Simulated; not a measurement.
# RbPd, PBE: a self-consistent calculation at fixed positions

Program: an electronic-structure code (development build), plane waves with its own PAW datasets. The system is an isolated atom, molecule or cluster in a periodic box.

## Input

Lengths are in Å, energies in eV and positions fractional. Keys for the starting density, mixing and convergence are left out.

```yaml
crystal:
  lattice:
    - [14.362005, 0.0, 0.0]
    - [0.0, 12.197618, 0.0]
    - [0.0, 0.0, 11.552741]
  atoms:
    - { symbol: Rb, position: [0.327777, 0.078775, 0.451151] }
    - { symbol: Pd, position: [0.519052, 0.015228, 0.588932] }
kpoints:
  mp_grid: { grid: [1, 1, 1], shift: [0.0, 0.0, 0.0] }
magnetization:
  spin_polarized: false
scf:
  occupations: { method: fermi_dirac }
  lower_state_search: "off"
hamiltonian:
  pseudopotentials: { kind: paw }
  xc: pbe
basis:
  ecutwfc: 420
```

## Result

- Free energy: -10237.1296 eV per cell, -5118.5648 eV per atom (its zero depends on the PAW datasets)
- Energy extrapolated to zero smearing: -10237.0299 eV per cell
- Valence electrons: 27
- k-points at the start of the run: 1
- Spin: not polarised

Electrons near each atom are the smooth valence density's integral over a sphere (radii in Å: Rb 1.40, Pd 1.40). The spheres may overlap, only waves up to 11 Å⁻¹ are summed, and the values aren't ionic charges.

| Atom | Electrons |
|---|---|
| Rb 1 | 7.43 |
| Pd 2 | 17.01 |

Long-wave Fourier components of the smooth valence density, as its integral over the cell times exp(-iG·r), in electrons:

| h k l | d, Å | Re | Im |
|---|---|---|---|
| 1 0 0 | 14.362 | -21.8 | -5.11 |
| 0 1 0 | 12.198 | 24.9 | -5.55 |
| 0 0 1 | 11.553 | -22.8 | 7.02 |
| 1 1 0 | 9.297 | -23.6 | -0.61 |
| 1 -1 0 | 9.297 | -17.5 | -7.45 |
| 1 0 1 | 9.002 | 15.1 | -3.26 |
| 1 0 -1 | 9.002 | 21.3 | 12.8 |
| 0 1 1 | 8.388 | -21.2 | 11.9 |
| 0 1 -1 | 8.388 | -20.8 | -2.18 |
| 1 1 1 | 7.243 | 16.8 | -6.00 |
| 1 1 -1 | 7.243 | 23.0 | 7.73 |
| 1 -1 1 | 7.243 | 11.9 | -2.17 |
| 1 -1 -1 | 7.243 | 16.7 | 15.7 |
| 2 0 0 | 7.181 | 12.3 | 2.25 |

This state isn't known to be the ground state.
